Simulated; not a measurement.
# CeAs, RPBE: a self-consistent calculation at fixed positions

Program: an electronic-structure code (development build), plane waves with its own PAW datasets. The cell is a known structure type with other elements put in, at an estimated volume. It was generated, and needn't be a real material.

## Input

Lengths are in Å, energies in eV and positions fractional. Keys for the starting density, mixing and convergence are left out.

```yaml
crystal:
  lattice:
    - [0.0, 3.002554, 3.002554]
    - [3.002554, 0.0, 3.002554]
    - [3.002554, 3.002554, 0.0]
  atoms:
    - { symbol: Ce, position: [0.0, 0.0, 0.0] }
    - { symbol: As, position: [0.5, 0.5, 0.5] }
kpoints:
  mp_grid: { grid: [5, 5, 5], shift: [0.0, 0.0, 0.0] }
magnetization:
  spin_polarized: false
scf:
  occupations: { method: fermi_dirac, width: 0.0683 }
  lower_state_search: "off"
hamiltonian:
  pseudopotentials: { kind: paw }
  xc: rpbe
basis:
  ecutwfc: 420
```

## Result

- Free energy: -11450.2060 eV per cell, -5725.1030 eV per atom (its zero depends on the PAW datasets)
- Energy extrapolated to zero smearing: -11450.1503 eV per cell
- Valence electrons: 27
- k-points at the start of the run: 10
- Spin: not polarised

Electrons near each atom are the smooth valence density's integral over a sphere (radii in Å: Ce 1.40, As 1.40). The spheres may overlap, only waves up to 11 Å⁻¹ are summed, and the values aren't ionic charges.

| Atom | Electrons |
|---|---|
| Ce 1 | 9.29 |
| As 2 | 14.21 |

Long-wave Fourier components of the smooth valence density, as its integral over the cell times exp(-iG·r), in electrons:

| h k l | d, Å | Re | Im |
|---|---|---|---|
| 0 1 0 | 3.467 | -5.40 | 0.00 |
| 1 0 0 | 3.467 | -5.40 | 0.00 |
| 0 0 1 | 3.467 | -5.40 | 0.00 |
| 1 1 1 | 3.467 | -5.40 | 0.00 |
| 0 1 1 | 3.003 | 14.6 | 0.00 |
| 1 0 1 | 3.003 | 14.6 | 0.00 |
| 1 1 0 | 3.003 | 14.6 | 0.00 |
| 1 -1 0 | 2.123 | 9.49 | 0.00 |
| 0 1 -1 | 2.123 | 9.49 | 0.00 |
| 1 0 -1 | 2.123 | 9.49 | 0.00 |
| 1 2 1 | 2.123 | 9.49 | 0.00 |
| 2 1 1 | 2.123 | 9.49 | 0.00 |
| 1 1 2 | 2.123 | 9.49 | 0.00 |
| 1 1 -1 | 1.811 | -5.46 | 0.00 |

This state isn't known to be the ground state.
